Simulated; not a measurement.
# NaScTe2, ωPBEh: a self-consistent calculation at fixed positions

Program: an electronic-structure code (development build), plane waves with its own PAW datasets. The cell is a known structure type with other elements put in, at an estimated volume, with no exact symmetry. It was generated, and needn't be a real material.

## Input

Lengths are in Å, energies in eV and positions fractional. Keys for the starting density, mixing and convergence are left out.

```yaml
crystal:
  lattice:
    - [4.13625448, 0.00938975, -0.00120412]
    - [-2.05999566, 3.56937322, 0.00890129]
    - [-2.06755971, 1.20371071, 7.44274072]
  atoms:
    - { symbol: Na, position: [0.049274, 0.885868, 0.973731] }
    - { symbol: Sc, position: [0.540501, 0.551637, 0.476586] }
    - { symbol: Te, position: [0.260141, 0.68513, 0.728362] }
    - { symbol: Te, position: [0.699335, 0.275128, 0.284974] }
kpoints:
  mp_grid: { grid: [3, 3, 2], shift: [0, 0, 0] }
magnetization:
  spin_polarized: false
scf:
  occupations: { method: gaussian, width: 0.2871 }
hamiltonian:
  pseudopotentials: { kind: paw }
  xc: wpbeh
basis:
  ecutwfc: 420
```

## Result

The hybrid ran on the mesh above. Its free energy and density were then corrected to a 5×5×3 mesh, by adding the change that a PBE run showed between the two meshes.

- Free energy: -17589.9316 eV per cell, -4397.4829 eV per atom (its zero depends on the PAW datasets)
- Valence electrons: 52
- k-points at the start of the run: 10
- Spin: not polarised

Electrons near each atom are the smooth valence density's integral over a sphere (radii in Å: Na 1.40, Sc 1.40, Te 1.40). The spheres may overlap, only waves up to 11 Å⁻¹ are summed, and the values aren't ionic charges.

| Atom | Electrons |
|---|---|
| Na 1 | 8.31 |
| Sc 2 | 9.55 |
| Te 3 | 14.26 |
| Te 4 | 14.38 |

Long-wave Fourier components of the smooth valence density, as its integral over the cell times exp(-iG·r), in electrons:

| h k l | d, Å | Re | Im |
|---|---|---|---|
| 0 0 1 | 7.439 | -6.53 | 0.23 |
| 0 0 2 | 3.720 | -7.11 | 6.20 |
| 1 0 0 | 3.543 | -4.21 | -0.87 |
| 1 -1 -1 | 3.530 | 8.64 | -5.43 |
| 0 1 0 | 3.526 | -7.34 | 6.14 |
| 1 0 -1 | 3.413 | -6.76 | -9.24 |
| 0 1 1 | 3.408 | -7.52 | 2.62 |
| 1 -1 0 | 3.400 | -8.21 | -5.55 |
| 1 0 1 | 3.020 | 31.8 | -0.02 |
| 1 -1 -2 | 3.013 | 20.1 | -6.76 |
| 0 1 -1 | 3.003 | 29.7 | 3.76 |
| 0 1 2 | 2.796 | 7.89 | 6.25 |
| 1 0 -2 | 2.794 | 9.16 | 1.16 |
| 1 -1 1 | 2.786 | -6.65 | -5.95 |

This state isn't known to be the ground state.
